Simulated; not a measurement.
# Li2Mn4O8, revPBE: a self-consistent calculation at fixed positions

Program: an electronic-structure code (development build), plane waves with its own PAW datasets. The cell matches entry 1514016 of the Crystallography Open Database, at 0.971 times its volume per atom.

## Input

Lengths are in Å, energies in eV and positions fractional. Keys for the starting density, mixing and convergence are left out.

```yaml
crystal:
  lattice:
    - [0.0, 4.08328367, 4.08328367]
    - [4.08328367, 0.0, 4.08328367]
    - [4.08328367, 4.08328367, 0.0]
  atoms:
    - { symbol: Li, position: [0.125, 0.125, 0.125] }
    - { symbol: Li, position: [0.875, 0.875, 0.875] }
    - { symbol: Mn, position: [0.5, 0.5, 0.5] }
    - { symbol: Mn, position: [0.0, 0.5, 0.5] }
    - { symbol: Mn, position: [0.5, 0.5, 0.0] }
    - { symbol: Mn, position: [0.5, 0.0, 0.5] }
    - { symbol: O, position: [0.263, 0.263, 0.263] }
    - { symbol: O, position: [0.289, 0.737, 0.737] }
    - { symbol: O, position: [0.263, 0.263, 0.711] }
    - { symbol: O, position: [0.737, 0.289, 0.737] }
    - { symbol: O, position: [0.711, 0.263, 0.263] }
    - { symbol: O, position: [0.737, 0.737, 0.737] }
    - { symbol: O, position: [0.263, 0.711, 0.263] }
    - { symbol: O, position: [0.737, 0.737, 0.289] }
kpoints:
  mp_grid: { grid: [4, 4, 4], shift: [0.0, 0.0, 0.0] }
magnetization:
  spin_polarized: true
scf:
  occupations: { method: fermi_dirac }
hamiltonian:
  pseudopotentials: { kind: paw }
  xc: revpbe
basis:
  ecutwfc: 420
```

## Result

- Free energy: -20575.0089 eV per cell, -1469.6435 eV per atom (its zero depends on the PAW datasets)
- Energy extrapolated to zero smearing: -20574.9331 eV per cell
- Valence electrons: 114
- k-points at the start of the run: 8
- Spin: collinear
- Total spin moment of the cell: about 10.0 μB

Electrons near each atom are the smooth valence density's integral over a sphere (radii in Å: Li 1.40, Mn 1.40, O 0.95). The spheres may overlap, only waves up to 11 Å⁻¹ are summed, and the values aren't ionic charges. The spin moments are the program's own, from other spheres that don't overlap.

| Atom | Electrons | Spin moment, μB |
|---|---|---|
| Li 1 | 3.62 | 0.01 |
| Li 2 | 3.62 | 0.01 |
| Mn 3 | 15.60 | 2.13 |
| Mn 4 | 15.60 | 2.13 |
| Mn 5 | 15.60 | 2.13 |
| Mn 6 | 15.60 | 2.13 |
| O 7 | 5.73 | 0.03 |
| O 8 | 5.73 | 0.03 |
| O 9 | 5.73 | 0.03 |
| O 10 | 5.73 | 0.03 |
| O 11 | 5.73 | 0.03 |
| O 12 | 5.73 | 0.03 |
| O 13 | 5.73 | 0.03 |
| O 14 | 5.73 | 0.03 |

Long-wave Fourier components of the smooth valence density, as its integral over the cell times exp(-iG·r), in electrons:

| h k l | d, Å | Re | Im |
|---|---|---|---|
| 0 0 1 | 4.715 | -26.9 | 0.00 |
| 0 1 0 | 4.715 | -26.9 | 0.00 |
| 1 0 0 | 4.715 | -26.9 | 0.00 |
| 1 1 1 | 4.715 | 26.9 | 0.00 |
| 0 1 -1 | 2.887 | 4.59 | 0.00 |
| 1 0 -1 | 2.887 | 4.59 | 0.00 |
| 1 1 2 | 2.887 | -4.59 | 0.00 |
| 1 -1 0 | 2.887 | 4.59 | 0.00 |
| 1 2 1 | 2.887 | -4.59 | 0.00 |
| 2 1 1 | 2.887 | -4.59 | 0.00 |
| 0 1 2 | 2.462 | -19.1 | 0.00 |
| 0 2 1 | 2.462 | -19.1 | 0.00 |
| 1 0 2 | 2.462 | -19.1 | 0.00 |
| 1 1 -1 | 2.462 | 19.1 | 0.00 |

This state isn't known to be the ground state.
